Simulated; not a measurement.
# Zn2Cr4S8, LDA: a self-consistent calculation at fixed positions

Program: an electronic-structure code (development build), plane waves with its own PAW datasets. The cell is a slab in vacuum. It was generated, and needn't be a real material.

## Input

Lengths are in Å, energies in eV and positions fractional. Keys for the starting density, mixing and convergence are left out.

```yaml
crystal:
  lattice:
    - [6.705242, 0.0, 0.0]
    - [-3.511187, -5.879997, 0.0]
    - [0.0, 0.0, 17.937932]
  atoms:
    - { symbol: Zn, position: [0.83035, 0.167931, 0.142976] }
    - { symbol: Zn, position: [0.533093, 0.501141, 0.237393] }
    - { symbol: Cr, position: [0.334867, 0.654763, 0.029635], spin: 3.0 }
    - { symbol: Cr, position: [0.332811, 0.169802, 0.042873], spin: 3.0 }
    - { symbol: Cr, position: [0.854053, 0.675434, 0.030307], spin: 3.0 }
    - { symbol: Cr, position: [0.187982, 0.843811, 0.203707], spin: 3.0 }
    - { symbol: S, position: [0.341105, 0.686278, 0.285538] }
    - { symbol: S, position: [0.056733, 0.516708, 0.111044] }
    - { symbol: S, position: [0.882938, 0.669197, 0.276654] }
    - { symbol: S, position: [0.881431, 0.186458, 0.283423] }
    - { symbol: S, position: [0.346167, 0.148516, 0.283807] }
    - { symbol: S, position: [0.034062, 0.977896, 0.122816] }
    - { symbol: S, position: [0.530122, 0.495096, 0.113483] }
    - { symbol: S, position: [0.484586, 0.96707, 0.115084] }
kpoints:
  mp_grid: { grid: [3, 3, 1], shift: [0.5, 0.0, 0.0] }
magnetization:
  spin_polarized: true
scf:
  occupations: { method: gaussian, width: 0.022 }
hamiltonian:
  pseudopotentials: { kind: paw }
  xc: lda
basis:
  ecutwfc: 420
```

## Result

- Free energy: -26735.7169 eV per cell, -1909.6941 eV per atom (its zero depends on the PAW datasets)
- Energy extrapolated to zero smearing: -26735.7156 eV per cell
- Valence electrons: 128
- k-points at the start of the run: 5
- Spin: collinear
- Total spin moment of the cell: about 14.2 μB

Electrons near each atom are the smooth valence density's integral over a sphere (radii in Å: Zn 1.40, Cr 1.40, S 1.32). The spheres may overlap, only waves up to 11 Å⁻¹ are summed, and the values aren't ionic charges. The spin moments are the program's own, from other spheres that don't overlap.

| Atom | Electrons | Spin moment, μB |
|---|---|---|
| Zn 1 | 11.83 | 0.01 |
| Zn 2 | 11.82 | 0.00 |
| Cr 3 | 13.20 | 3.03 |
| Cr 4 | 13.22 | 3.06 |
| Cr 5 | 12.99 | 3.43 |
| Cr 6 | 13.84 | 1.70 |
| S 7 | 5.08 | -0.02 |
| S 8 | 5.53 | -0.05 |
| S 9 | 5.30 | -0.11 |
| S 10 | 4.84 | -0.05 |
| S 11 | 5.17 | -0.05 |
| S 12 | 5.52 | -0.08 |
| S 13 | 5.43 | -0.08 |
| S 14 | 5.59 | -0.03 |

Long-wave Fourier components of the smooth valence density, as its integral over the cell times exp(-iG·r), in electrons:

| h k l | d, Å | Re | Im |
|---|---|---|---|
| 0 0 1 | 17.938 | 65.2 | -81.8 |
| 0 0 2 | 8.969 | -6.51 | -49.7 |
| 0 0 3 | 5.979 | 7.66 | -8.76 |
| 1 -1 0 | 5.892 | 2.53 | -15.4 |
| 0 1 0 | 5.880 | -4.67 | 13.7 |
| 1 0 0 | 5.757 | -3.93 | -15.1 |
| 1 -1 1 | 5.598 | -7.32 | -7.78 |
| 1 -1 -1 | 5.598 | 10.7 | -8.52 |
| 0 1 1 | 5.588 | 2.66 | 8.97 |
| 0 1 -1 | 5.588 | -8.00 | 8.95 |
| 1 0 1 | 5.482 | -8.58 | -7.81 |
| 1 0 -1 | 5.482 | 5.75 | -11.0 |
| 1 -1 2 | 4.925 | -0.61 | 3.96 |
| 1 -1 -2 | 4.925 | 6.37 | -2.84 |

This state isn't known to be the ground state.
